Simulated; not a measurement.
# BaMg2Li2Si2, a composed functional: a self-consistent calculation at fixed positions

Program: an electronic-structure code (development build), plane waves with its own PAW datasets. The cell is a slab in vacuum. It was generated, and needn't be a real material.

## Input

Lengths are in Å, energies in eV and positions fractional. Keys for the starting density, mixing and convergence are left out.

```yaml
crystal:
  lattice:
    - [7.828001, 0.0, 0.0]
    - [1.288446, -8.906951, 0.0]
    - [0.0, 0.0, 11.598512]
  atoms:
    - { symbol: Ba, position: [0.24864, 0.03429, 0.088895] }
    - { symbol: Mg, position: [0.290936, 0.657281, 0.178] }
    - { symbol: Mg, position: [0.173687, 0.406168, 0.037351] }
    - { symbol: Li, position: [0.537445, 0.290275, 0.037243] }
    - { symbol: Li, position: [0.972275, 0.758607, 0.151827] }
    - { symbol: Si, position: [0.892663, 0.27088, 0.018303] }
    - { symbol: Si, position: [0.618633, 0.784058, 0.155973] }
kpoints:
  mp_grid: { grid: [3, 2, 1], shift: [0.0, 0.0, 0.0] }
magnetization:
  spin_polarized: false
scf:
  occupations: { method: fermi_dirac }
  lower_state_search: "off"
hamiltonian:
  pseudopotentials: { kind: paw }
  xc:
    exchange: { pbe: { weight: 1.0, kappa: 0.601, mu: 0.2024 } }
    correlation: pbe
basis:
  ecutwfc: 420
```

## Result

- Free energy: -11430.3044 eV per cell, -1632.9006 eV per atom (its zero depends on the PAW datasets)
- Energy extrapolated to zero smearing: -11430.1271 eV per cell
- Valence electrons: 44
- k-points at the start of the run: 4
- Spin: not polarised

Electrons near each atom are the smooth valence density's integral over a sphere (radii in Å: Ba 1.40, Mg 1.40, Li 1.40, Si 1.40). The spheres may overlap, only waves up to 11 Å⁻¹ are summed, and the values aren't ionic charges.

| Atom | Electrons |
|---|---|
| Ba 1 | 7.34 |
| Mg 2 | 8.81 |
| Mg 3 | 8.85 |
| Li 4 | 2.40 |
| Li 5 | 2.48 |
| Si 6 | 2.82 |
| Si 7 | 2.74 |

Long-wave Fourier components of the smooth valence density, as its integral over the cell times exp(-iG·r), in electrons:

| h k l | d, Å | Re | Im |
|---|---|---|---|
| 0 0 1 | 11.598 | 31.5 | -22.2 |
| 0 1 0 | 8.907 | -5.07 | 0.83 |
| 1 0 0 | 7.747 | 2.23 | -19.5 |
| 0 1 1 | 7.064 | 4.91 | -3.70 |
| 0 1 -1 | 7.064 | -12.4 | -7.20 |
| 1 0 1 | 6.442 | -7.81 | -12.7 |
| 1 0 -1 | 6.442 | 14.5 | -15.2 |
| 1 1 0 | 6.310 | -0.96 | 0.13 |
| 0 0 2 | 5.799 | 8.69 | -24.3 |
| 1 1 1 | 5.543 | -3.20 | -3.46 |
| 1 1 -1 | 5.543 | -4.65 | 2.91 |
| 1 -1 0 | 5.471 | -3.39 | 8.38 |
| 1 -1 1 | 4.948 | 2.99 | 8.41 |
| 1 -1 -1 | 4.948 | -5.09 | 2.34 |

This state isn't known to be the ground state.
